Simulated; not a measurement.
# Ca2H2Cl2, r2SCAN: a self-consistent calculation at fixed positions

Program: an electronic-structure code (development build), plane waves with its own PAW datasets. The cell is a known structure type with other elements put in, at an estimated volume. It was generated, and needn't be a real material.

## Input

Lengths are in Å, energies in eV and positions fractional. Keys for the starting density, mixing and convergence are left out.

```yaml
crystal:
  lattice:
    - [3.814922, 0.0, 0.0]
    - [0.0, 3.814922, 0.0]
    - [0.0, 0.0, 7.822667]
  atoms:
    - { symbol: Ca, position: [0.0, 0.5, 0.14] }
    - { symbol: Ca, position: [0.5, 0.0, 0.86] }
    - { symbol: H, position: [0.0, 0.0, 0.0] }
    - { symbol: H, position: [0.5, 0.5, 0.0] }
    - { symbol: Cl, position: [0.0, 0.5, 0.67] }
    - { symbol: Cl, position: [0.5, 0.0, 0.33] }
kpoints:
  mp_grid: { grid: [5, 5, 3], shift: [0.0, 0.0, 0.0] }
magnetization:
  spin_polarized: false
scf:
  occupations: { method: cold, width: 0.1874 }
  lower_state_search: "off"
hamiltonian:
  pseudopotentials: { kind: paw }
  xc: r2scan
basis:
  ecutwfc: 500
```

## Result

- Free energy: -5852.0947 eV per cell, -975.3491 eV per atom (its zero depends on the PAW datasets)
- Energy extrapolated to zero smearing: -5852.0947 eV per cell
- Valence electrons: 36
- k-points at the start of the run: 12
- Spin: not polarised

Electrons near each atom are the smooth valence density's integral over a sphere (radii in Å: Ca 1.40, H 0.66, Cl 1.28). The spheres may overlap, only waves up to 11 Å⁻¹ are summed, and the values aren't ionic charges.

| Atom | Electrons |
|---|---|
| Ca 1 | 8.41 |
| Ca 2 | 8.41 |
| H 3 | 0.72 |
| H 4 | 0.72 |
| Cl 5 | 6.20 |
| Cl 6 | 6.20 |

Long-wave Fourier components of the smooth valence density, as its integral over the cell times exp(-iG·r), in electrons:

| h k l | d, Å | Re | Im |
|---|---|---|---|
| 0 0 1 | 7.823 | 7.06 | 0.00 |
| 0 0 2 | 3.911 | -5.67 | 0.00 |
| 0 1 1 | 3.429 | 0.00 | 2.09 |
| 0 1 -1 | 3.429 | 0.00 | -2.09 |
| 1 0 1 | 3.429 | 0.00 | -2.09 |
| 1 0 -1 | 3.429 | 0.00 | 2.09 |
| 0 1 2 | 2.731 | 0.00 | 15.3 |
| 0 1 -2 | 2.731 | 0.00 | -15.3 |
| 1 0 2 | 2.731 | 0.00 | -15.3 |
| 1 0 -2 | 2.731 | 0.00 | 15.3 |
| 1 1 0 | 2.698 | -14.5 | 0.00 |
| 1 -1 0 | 2.698 | -14.5 | 0.00 |
| 0 0 3 | 2.608 | -1.76 | 0.00 |
| 1 1 1 | 2.550 | -2.21 | 0.00 |

This state isn't known to be the ground state.
